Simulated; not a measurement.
# Co3YSi2, r2SCAN: a self-consistent calculation at fixed positions

Program: an electronic-structure code (development build), plane waves with its own PAW datasets. The cell is a known structure type with other elements put in, then strained and with its atoms displaced. It was generated, and needn't be a real material.

## Input

Lengths are in Å, energies in eV and positions fractional. Keys for the starting density, mixing and convergence are left out.

```yaml
crystal:
  lattice:
    - [2.708145, 4.625004, 0.045969]
    - [-2.715232, 4.629096, 0.044359]
    - [0.000967, 0.031336, 3.286378]
  atoms:
    - { symbol: Co, position: [0.50191, 0.491758, 0.513155] }
    - { symbol: Co, position: [0.508914, 0.000654, 0.493325] }
    - { symbol: Co, position: [0.009066, 0.483326, 0.5032] }
    - { symbol: "Y", position: [0.026789, 0.977198, 0.033541] }
    - { symbol: Si, position: [0.329921, 0.337162, 0.998592] }
    - { symbol: Si, position: [0.66784, 0.671675, 0.972112] }
kpoints:
  mp_grid: { grid: [4, 4, 6], shift: [0.0, 0.5, 0.0] }
magnetization:
  spin_polarized: false
scf:
  occupations: { method: fermi_dirac }
  lower_state_search: "off"
hamiltonian:
  pseudopotentials: { kind: paw }
  xc: r2scan
basis:
  ecutwfc: 500
```

## Result

- Free energy: -20535.5421 eV per cell, -3422.5903 eV per atom (its zero depends on the PAW datasets)
- Energy extrapolated to zero smearing: -20535.4961 eV per cell
- Valence electrons: 70
- k-points at the start of the run: 48
- Spin: not polarised

Electrons near each atom are the smooth valence density's integral over a sphere (radii in Å: Co 1.39, Y 1.40, Si 1.40). The spheres may overlap, only waves up to 11 Å⁻¹ are summed, and the values aren't ionic charges.

| Atom | Electrons |
|---|---|
| Co 1 | 17.27 |
| Co 2 | 17.25 |
| Co 3 | 17.27 |
| Y 4 | 8.90 |
| Si 5 | 4.16 |
| Si 6 | 4.05 |

Long-wave Fourier components of the smooth valence density, as its integral over the cell times exp(-iG·r), in electrons:

| h k l | d, Å | Re | Im |
|---|---|---|---|
| 0 1 0 | 4.682 | -9.54 | -1.22 |
| 1 0 0 | 4.676 | -9.62 | -1.17 |
| 1 1 0 | 4.626 | -9.60 | 0.64 |
| 0 0 1 | 3.286 | -31.3 | -0.12 |
| 1 -1 0 | 2.712 | -6.03 | 0.47 |
| 1 1 1 | 2.704 | 15.7 | -0.50 |
| 1 0 1 | 2.701 | 15.3 | -2.19 |
| 0 1 1 | 2.701 | 15.6 | -0.22 |
| 1 2 0 | 2.683 | -6.09 | 1.91 |
| 2 1 0 | 2.679 | -6.17 | -2.48 |
| 0 1 -1 | 2.678 | 15.3 | 5.31 |
| 1 0 -1 | 2.675 | 15.7 | 0.38 |
| 1 1 -1 | 2.655 | 15.4 | -0.92 |
| 0 2 0 | 2.341 | 35.4 | 4.36 |

This state isn't known to be the ground state.
